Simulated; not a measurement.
# I2O2Br2Tm2As4Cu2, PBE: a self-consistent calculation at fixed positions

Program: an electronic-structure code (development build), plane waves with its own PAW datasets. The cell is a stack of two films. It was generated, and needn't be a real material.

## Input

Lengths are in Å, energies in eV and positions fractional. Keys for the starting density, mixing and convergence are left out.

```yaml
crystal:
  lattice:
    - [3.811792, 0.070794, -0.020749]
    - [0.074948, 4.002252, -0.01679]
    - [-0.105438, -0.080593, 18.962542]
  atoms:
    - { symbol: I, position: [0.221107, 0.580212, 0.174691] }
    - { symbol: I, position: [0.675484, 0.082355, 0.280461] }
    - { symbol: O, position: [0.68458, 0.612303, 0.240097] }
    - { symbol: O, position: [0.173194, 0.109174, 0.2167] }
    - { symbol: Br, position: [0.677851, 0.57051, 0.084383] }
    - { symbol: Br, position: [0.189267, 0.087992, 0.375628] }
    - { symbol: Tm, position: [0.118046, 0.657152, 0.513546] }
    - { symbol: Tm, position: [0.652963, 0.141793, 0.785724] }
    - { symbol: As, position: [0.649499, 0.677268, 0.912059] }
    - { symbol: As, position: [0.146407, 0.172812, 0.910259] }
    - { symbol: As, position: [0.647267, 0.166026, 0.565661] }
    - { symbol: As, position: [0.147673, 0.659509, 0.737501] }
    - { symbol: Cu, position: [0.601607, 0.669643, 0.646323] }
    - { symbol: Cu, position: [0.141154, 0.127677, 0.650326] }
kpoints:
  mp_grid: { grid: [5, 5, 1], shift: [0.0, 0.0, 0.5] }
magnetization:
  spin_polarized: false
scf:
  occupations: { method: fermi_dirac }
  lower_state_search: "off"
hamiltonian:
  pseudopotentials: { kind: paw }
  xc: pbe
basis:
  ecutwfc: 420
```

## Result

- Free energy: -80218.0465 eV per cell, -5729.8605 eV per atom (its zero depends on the PAW datasets)
- Energy extrapolated to zero smearing: -80217.6154 eV per cell
- Valence electrons: 204
- k-points at the start of the run: 13
- Spin: not polarised

Electrons near each atom are the smooth valence density's integral over a sphere (radii in Å: I 1.40, O 0.95, Br 1.40, Tm 1.40, As 1.40, Cu 1.40). The spheres may overlap, only waves up to 11 Å⁻¹ are summed, and the values aren't ionic charges.

| Atom | Electrons |
|---|---|
| I 1 | 15.28 |
| I 2 | 15.30 |
| O 3 | 5.71 |
| O 4 | 5.68 |
| Br 5 | 6.20 |
| Br 6 | 6.22 |
| Tm 7 | 20.88 |
| Tm 8 | 20.92 |
| As 9 | 13.85 |
| As 10 | 13.86 |
| As 11 | 14.30 |
| As 12 | 14.22 |
| Cu 13 | 18.64 |
| Cu 14 | 18.64 |

Long-wave Fourier components of the smooth valence density, as its integral over the cell times exp(-iG·r), in electrons:

| h k l | d, Å | Re | Im |
|---|---|---|---|
| 0 0 1 | 18.961 | -22.5 | 39.5 |
| 0 0 2 | 9.481 | -32.6 | -25.8 |
| 0 0 3 | 6.320 | -10.5 | 42.4 |
| 0 0 4 | 4.740 | 4.27 | 12.6 |
| 0 1 0 | 4.000 | 4.67 | 2.87 |
| 0 1 -1 | 3.920 | -9.69 | -12.5 |
| 0 1 1 | 3.908 | -2.62 | 3.11 |
| 1 0 0 | 3.810 | -2.80 | -1.20 |
| 0 0 5 | 3.792 | -15.0 | 7.34 |
| 1 0 -1 | 3.743 | -2.01 | 10.4 |
| 1 0 1 | 3.727 | -13.2 | 3.15 |
| 0 1 -2 | 3.696 | -30.3 | -4.66 |
| 0 1 2 | 3.675 | -1.14 | 30.8 |
| 1 0 -2 | 3.548 | 26.2 | -8.45 |

This state isn't known to be the ground state.
